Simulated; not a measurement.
# NiCd3S, revPBE: a self-consistent calculation at fixed positions

Program: an electronic-structure code (development build), plane waves with its own PAW datasets. The cell is a known structure type with other elements put in, then strained and with its atoms displaced. It was generated, and needn't be a real material.

## Input

Lengths are in Å, energies in eV and positions fractional. Keys for the starting density, mixing and convergence are left out.

```yaml
crystal:
  lattice:
    - [4.840607, 0.006707, -0.030481]
    - [0.006707, 4.782863, -0.002255]
    - [-0.030481, -0.002255, 4.854879]
  atoms:
    - { symbol: Ni, position: [0.017264, 0.979101, 0.025999] }
    - { symbol: Cd, position: [0.998961, 0.476343, 0.51302] }
    - { symbol: Cd, position: [0.493581, 0.04972, 0.506481] }
    - { symbol: Cd, position: [0.533919, 0.494454, 0.0255] }
    - { symbol: S, position: [0.479147, 0.476879, 0.504287] }
kpoints:
  mp_grid: { grid: [4, 4, 4], shift: [0.0, 0.0, 0.5] }
magnetization:
  spin_polarized: false
scf:
  occupations: { method: fermi_dirac }
  lower_state_search: "off"
hamiltonian:
  pseudopotentials: { kind: paw }
  xc: revpbe
basis:
  ecutwfc: 420
```

## Result

- Free energy: -31523.3904 eV per cell, -6304.6781 eV per atom (its zero depends on the PAW datasets)
- Energy extrapolated to zero smearing: -31523.3194 eV per cell
- Valence electrons: 84
- k-points at the start of the run: 32
- Spin: not polarised

Electrons near each atom are the smooth valence density's integral over a sphere (radii in Å: Ni 1.38, Cd 1.40, S 1.32). The spheres may overlap, only waves up to 11 Å⁻¹ are summed, and the values aren't ionic charges.

| Atom | Electrons |
|---|---|
| Ni 1 | 16.99 |
| Cd 2 | 18.77 |
| Cd 3 | 19.01 |
| Cd 4 | 18.76 |
| S 5 | 6.00 |

Long-wave Fourier components of the smooth valence density, as its integral over the cell times exp(-iG·r), in electrons:

| h k l | d, Å | Re | Im |
|---|---|---|---|
| 0 0 1 | 4.855 | -5.46 | -3.13 |
| 1 0 0 | 4.840 | -4.75 | 0.70 |
| 0 1 0 | 4.783 | -5.78 | -6.74 |
| 1 0 -1 | 3.449 | 2.99 | 1.99 |
| 0 1 -1 | 3.409 | 2.80 | 9.14 |
| 1 1 0 | 3.407 | 3.42 | 0.29 |
| 1 0 1 | 3.406 | 3.50 | 2.87 |
| 0 1 1 | 3.405 | 3.99 | 7.73 |
| 1 -1 0 | 3.397 | 3.24 | -9.98 |
| 1 1 -1 | 2.801 | 48.3 | 1.52 |
| 1 -1 -1 | 2.794 | 47.9 | 2.02 |
| 1 1 1 | 2.776 | 47.4 | -9.66 |
| 1 -1 1 | 2.773 | 45.8 | -8.96 |
| 0 0 2 | 2.427 | 46.5 | -10.3 |

This state isn't known to be the ground state.
